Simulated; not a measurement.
# CaF6Li2, PBE: a self-consistent calculation at fixed positions

Program: an electronic-structure code (development build), plane waves with its own PAW datasets. The cell is a known structure type with other elements put in, then strained and with its atoms displaced. It was generated, and needn't be a real material.

## Input

Lengths are in Å, energies in eV and positions fractional. Keys for the starting density, mixing and convergence are left out.

```yaml
crystal:
  lattice:
    - [2.668488, 4.666712, 0.035506]
    - [-2.582668, 4.617163, -0.00458]
    - [0.037545, 0.016723, 4.907114]
  atoms:
    - { symbol: Ca, position: [0.998051, 0.039389, 0.016694] }
    - { symbol: F, position: [0.672676, 0.31913, 0.239867] }
    - { symbol: F, position: [0.013846, 0.697834, 0.247304] }
    - { symbol: F, position: [0.351145, 0.974197, 0.244252] }
    - { symbol: F, position: [0.997661, 0.346574, 0.73032] }
    - { symbol: F, position: [0.324572, 0.688406, 0.71377] }
    - { symbol: F, position: [0.689917, 0.983837, 0.745896] }
    - { symbol: Li, position: [0.341885, 0.306663, 0.480583] }
    - { symbol: Li, position: [0.703249, 0.631572, 0.515642] }
kpoints:
  mp_grid: { grid: [4, 4, 4], shift: [0.5, 0.5, 0.0] }
magnetization:
  spin_polarized: false
scf:
  occupations: { method: fermi_dirac }
  lower_state_search: "off"
hamiltonian:
  pseudopotentials: { kind: paw }
  xc: pbe
basis:
  ecutwfc: 420
```

## Result

- Free energy: -7080.6858 eV per cell, -786.7429 eV per atom (its zero depends on the PAW datasets)
- Energy extrapolated to zero smearing: -7080.4457 eV per cell
- Valence electrons: 58
- k-points at the start of the run: 32
- Spin: not polarised

Electrons near each atom are the smooth valence density's integral over a sphere (radii in Å: Ca 1.40, F 0.96, Li 1.40). The spheres may overlap, only waves up to 11 Å⁻¹ are summed, and the values aren't ionic charges.

| Atom | Electrons |
|---|---|
| Ca 1 | 9.09 |
| F 2 | 6.66 |
| F 3 | 6.57 |
| F 4 | 6.60 |
| F 5 | 6.63 |
| F 6 | 6.53 |
| F 7 | 6.54 |
| Li 8 | 2.79 |
| Li 9 | 3.09 |

Long-wave Fourier components of the smooth valence density, as its integral over the cell times exp(-iG·r), in electrons:

| h k l | d, Å | Re | Im |
|---|---|---|---|
| 0 0 1 | 4.907 | 1.44 | -1.06 |
| 1 1 0 | 4.641 | 6.58 | -1.20 |
| 1 0 0 | 4.607 | 6.30 | 0.67 |
| 0 1 0 | 4.534 | 6.71 | 0.31 |
| 1 0 1 | 3.386 | 6.66 | 1.93 |
| 1 1 1 | 3.383 | 8.67 | -3.48 |
| 1 1 -1 | 3.361 | 6.44 | 1.84 |
| 0 1 -1 | 3.346 | 9.11 | -0.19 |
| 1 0 -1 | 3.331 | 8.27 | 0.05 |
| 0 1 1 | 3.313 | 8.21 | -3.70 |
| 2 1 0 | 2.688 | -6.00 | 0.10 |
| 1 2 0 | 2.644 | -5.94 | -0.03 |
| 1 -1 0 | 2.625 | -8.15 | 0.73 |
| 0 0 2 | 2.453 | -20.2 | -5.56 |

This state isn't known to be the ground state.
